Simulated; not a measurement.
# Se4W4As4, PBE: a self-consistent calculation at fixed positions

Program: an electronic-structure code (development build), plane waves with its own PAW datasets. The cell is a known structure type with other elements put in, then strained and with its atoms displaced. It was generated, and needn't be a real material.

## Input

Lengths are in Å, energies in eV and positions fractional. Keys for the starting density, mixing and convergence are left out.

```yaml
crystal:
  lattice:
    - [7.877688, 0.032744, -0.028711]
    - [0.015518, 3.771782, 0.004762]
    - [-0.619667, 0.008642, 8.75812]
  atoms:
    - { symbol: Se, position: [0.090606, 0.064659, 0.201727] }
    - { symbol: Se, position: [0.398856, 0.56846, 0.324815] }
    - { symbol: Se, position: [0.874109, 0.938666, 0.80949] }
    - { symbol: Se, position: [0.589212, 0.47873, 0.67795] }
    - { symbol: W, position: [0.26824, 0.519942, 0.943219] }
    - { symbol: W, position: [0.234012, 0.971333, 0.605099] }
    - { symbol: W, position: [0.694048, 0.528392, 0.094284] }
    - { symbol: W, position: [0.821409, 0.006373, 0.428231] }
    - { symbol: As, position: [0.376224, 0.179942, 0.146857] }
    - { symbol: As, position: [0.138379, 0.707325, 0.357905] }
    - { symbol: As, position: [0.662542, 0.851886, 0.877488] }
    - { symbol: As, position: [0.854296, 0.352812, 0.663742] }
kpoints:
  mp_grid: { grid: [3, 5, 2], shift: [0.0, 0.5, 0.5] }
magnetization:
  spin_polarized: false
scf:
  occupations: { method: fermi_dirac }
  lower_state_search: "off"
hamiltonian:
  pseudopotentials: { kind: paw }
  xc: pbe
basis:
  ecutwfc: 420
```

## Result

- Free energy: -82808.9567 eV per cell, -6900.7464 eV per atom (its zero depends on the PAW datasets)
- Energy extrapolated to zero smearing: -82808.7029 eV per cell
- Valence electrons: 180
- k-points at the start of the run: 15
- Spin: not polarised

Electrons near each atom are the smooth valence density's integral over a sphere (radii in Å: Se 1.40, W 1.40, As 1.40). The spheres may overlap, only waves up to 11 Å⁻¹ are summed, and the values aren't ionic charges.

| Atom | Electrons |
|---|---|
| Se 1 | 15.70 |
| Se 2 | 15.48 |
| Se 3 | 16.45 |
| Se 4 | 15.35 |
| W 5 | 12.05 |
| W 6 | 11.93 |
| W 7 | 12.15 |
| W 8 | 12.00 |
| As 9 | 14.73 |
| As 10 | 15.21 |
| As 11 | 15.53 |
| As 12 | 15.07 |

Long-wave Fourier components of the smooth valence density, as its integral over the cell times exp(-iG·r), in electrons:

| h k l | d, Å | Re | Im |
|---|---|---|---|
| 0 0 1 | 8.756 | 0.08 | -0.99 |
| 1 0 0 | 7.856 | -0.40 | 2.28 |
| 1 0 -1 | 6.076 | 28.9 | 2.82 |
| 1 0 1 | 5.643 | -53.7 | 3.78 |
| 0 0 2 | 4.378 | -27.0 | -1.28 |
| 1 0 -2 | 3.951 | -3.80 | -9.10 |
| 2 0 0 | 3.928 | -26.9 | 4.32 |
| 0 1 0 | 3.772 | 1.17 | 7.96 |
| 1 0 2 | 3.709 | -5.62 | 6.03 |
| 2 0 -1 | 3.688 | -1.88 | 4.26 |
| 2 0 1 | 3.488 | -8.47 | -15.8 |
| 0 1 1 | 3.467 | -0.38 | -2.32 |
| 0 1 -1 | 3.461 | 2.96 | -1.19 |
| 1 1 0 | 3.411 | 30.9 | 1.13 |

This state isn't known to be the ground state.
